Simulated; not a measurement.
# P4Mg2Si2, PBE: a self-consistent calculation at fixed positions

Program: an electronic-structure code (development build), plane waves with its own PAW datasets. The cell is strained, with displaced atoms. It was generated, and needn't be a real material.

## Input

Lengths are in Å, energies in eV and positions fractional. Keys for the starting density, mixing and convergence are left out.

```yaml
crystal:
  lattice:
    - [0.027465, 5.690271, -0.012222]
    - [5.800717, 0.027465, -0.035985]
    - [2.94584, 2.869652, -5.105541]
  atoms:
    - { symbol: P, position: [0.389111, 0.383734, 0.754013] }
    - { symbol: P, position: [0.602863, 0.108904, 0.262354] }
    - { symbol: P, position: [0.87142, 0.84648, 0.757614] }
    - { symbol: P, position: [0.158607, 0.639282, 0.23322] }
    - { symbol: Mg, position: [0.503045, 0.497832, 0.007319] }
    - { symbol: Mg, position: [0.255058, 0.757552, 0.501027] }
    - { symbol: Si, position: [0.005345, 0.003872, 0.998059] }
    - { symbol: Si, position: [0.771498, 0.253158, 0.486838] }
kpoints:
  mp_grid: { grid: [4, 4, 4], shift: [0.5, 0.0, 0.0] }
magnetization:
  spin_polarized: false
scf:
  occupations: { method: fermi_dirac }
  lower_state_search: "off"
hamiltonian:
  pseudopotentials: { kind: paw }
  xc: pbe
basis:
  ecutwfc: 420
```

## Result

- Free energy: -8142.4816 eV per cell, -1017.8102 eV per atom (its zero depends on the PAW datasets)
- Energy extrapolated to zero smearing: -8142.4808 eV per cell
- Valence electrons: 48
- k-points at the start of the run: 32
- Spin: not polarised

Electrons near each atom are the smooth valence density's integral over a sphere (radii in Å: P 1.39, Mg 1.40, Si 1.40). The spheres may overlap, only waves up to 11 Å⁻¹ are summed, and the values aren't ionic charges.

| Atom | Electrons |
|---|---|
| P 1 | 4.56 |
| P 2 | 4.62 |
| P 3 | 4.60 |
| P 4 | 4.61 |
| Mg 5 | 9.58 |
| Mg 6 | 9.54 |
| Si 7 | 3.14 |
| Si 8 | 3.09 |

Long-wave Fourier components of the smooth valence density, as its integral over the cell times exp(-iG·r), in electrons:

| h k l | d, Å | Re | Im |
|---|---|---|---|
| 0 0 1 | 5.081 | 0.36 | -0.46 |
| 0 1 1 | 5.065 | -7.22 | -6.42 |
| 0 1 0 | 5.011 | -5.89 | 6.96 |
| 1 0 1 | 4.974 | -6.53 | 6.83 |
| 1 0 0 | 4.956 | -7.25 | -6.60 |
| 1 1 1 | 4.081 | 0.01 | 0.28 |
| 1 -1 0 | 4.043 | -0.01 | -0.50 |
| 1 1 2 | 3.200 | 16.8 | -9.75 |
| 1 -1 -1 | 3.172 | 16.4 | -8.16 |
| 1 1 0 | 3.164 | 16.9 | 7.16 |
| 1 -1 1 | 3.155 | 17.5 | 7.54 |
| 0 1 2 | 2.941 | -5.22 | 6.75 |
| 1 0 2 | 2.916 | -6.49 | -5.56 |
| 0 1 -1 | 2.909 | -6.57 | -5.92 |

This state isn't known to be the ground state.
